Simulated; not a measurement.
# SiH4, a composed functional: a self-consistent calculation at fixed positions

Program: an electronic-structure code (development build), plane waves with its own PAW datasets. The system is an isolated atom, molecule or cluster in a periodic box.

## Input

Lengths are in Å, energies in eV and positions fractional. Keys for the starting density, mixing and convergence are left out.

```yaml
crystal:
  lattice:
    - [12.005244, 0.0, 0.0]
    - [0.0, 12.263993, 0.0]
    - [0.0, 0.0, 12.399082]
  atoms:
    - { symbol: Si, position: [0.538614764, 0.528471866, 0.486516952] }
    - { symbol: H, position: [0.577952838, 0.555577406, 0.591794469] }
    - { symbol: H, position: [0.569589687, 0.41270197, 0.467188035] }
    - { symbol: H, position: [0.578403077, 0.58729803, 0.408205531] }
    - { symbol: H, position: [0.421596923, 0.52889166, 0.494120783] }
kpoints:
  mp_grid: { grid: [1, 1, 1], shift: [0.0, 0.0, 0.0] }
magnetization:
  spin_polarized: false
scf:
  occupations: { method: fermi_dirac }
  lower_state_search: "off"
hamiltonian:
  pseudopotentials: { kind: paw }
  xc: { exchange: r2scan, correlation: pbesol }
basis:
  ecutwfc: 500
```

## Result

- Free energy: -705.6756 eV per cell, -141.1351 eV per atom (its zero depends on the PAW datasets)
- Energy extrapolated to zero smearing: -705.6756 eV per cell
- Valence electrons: 8
- k-points at the start of the run: 1
- Spin: not polarised

Electrons near each atom are the smooth valence density's integral over a sphere (radii in Å: Si 1.40, H 0.66). The spheres may overlap, only waves up to 11 Å⁻¹ are summed, and the values aren't ionic charges.

| Atom | Electrons |
|---|---|
| Si 1 | 4.36 |
| H 2 | 0.77 |
| H 3 | 0.74 |
| H 4 | 0.86 |
| H 5 | 0.78 |

Long-wave Fourier components of the smooth valence density, as its integral over the cell times exp(-iG·r), in electrons:

| h k l | d, Å | Re | Im |
|---|---|---|---|
| 0 0 1 | 12.399 | -7.27 | -0.54 |
| 0 1 0 | 12.264 | -7.19 | 1.14 |
| 1 0 0 | 12.005 | -7.05 | 1.76 |
| 0 1 1 | 8.719 | 6.59 | -0.52 |
| 0 1 -1 | 8.719 | 6.51 | -1.37 |
| 1 0 1 | 8.625 | 6.55 | -1.03 |
| 1 0 -1 | 8.625 | 6.28 | -1.99 |
| 1 1 0 | 8.579 | 6.11 | -2.50 |
| 1 -1 0 | 8.579 | 6.57 | -0.52 |
| 1 1 1 | 7.055 | -5.74 | 1.74 |
| 1 1 -1 | 7.055 | -5.50 | 2.49 |
| 1 -1 1 | 7.055 | -6.00 | 0.08 |
| 1 -1 -1 | 7.055 | -5.88 | 0.85 |
| 0 0 2 | 6.199 | 5.42 | 0.92 |

This state isn't known to be the ground state.
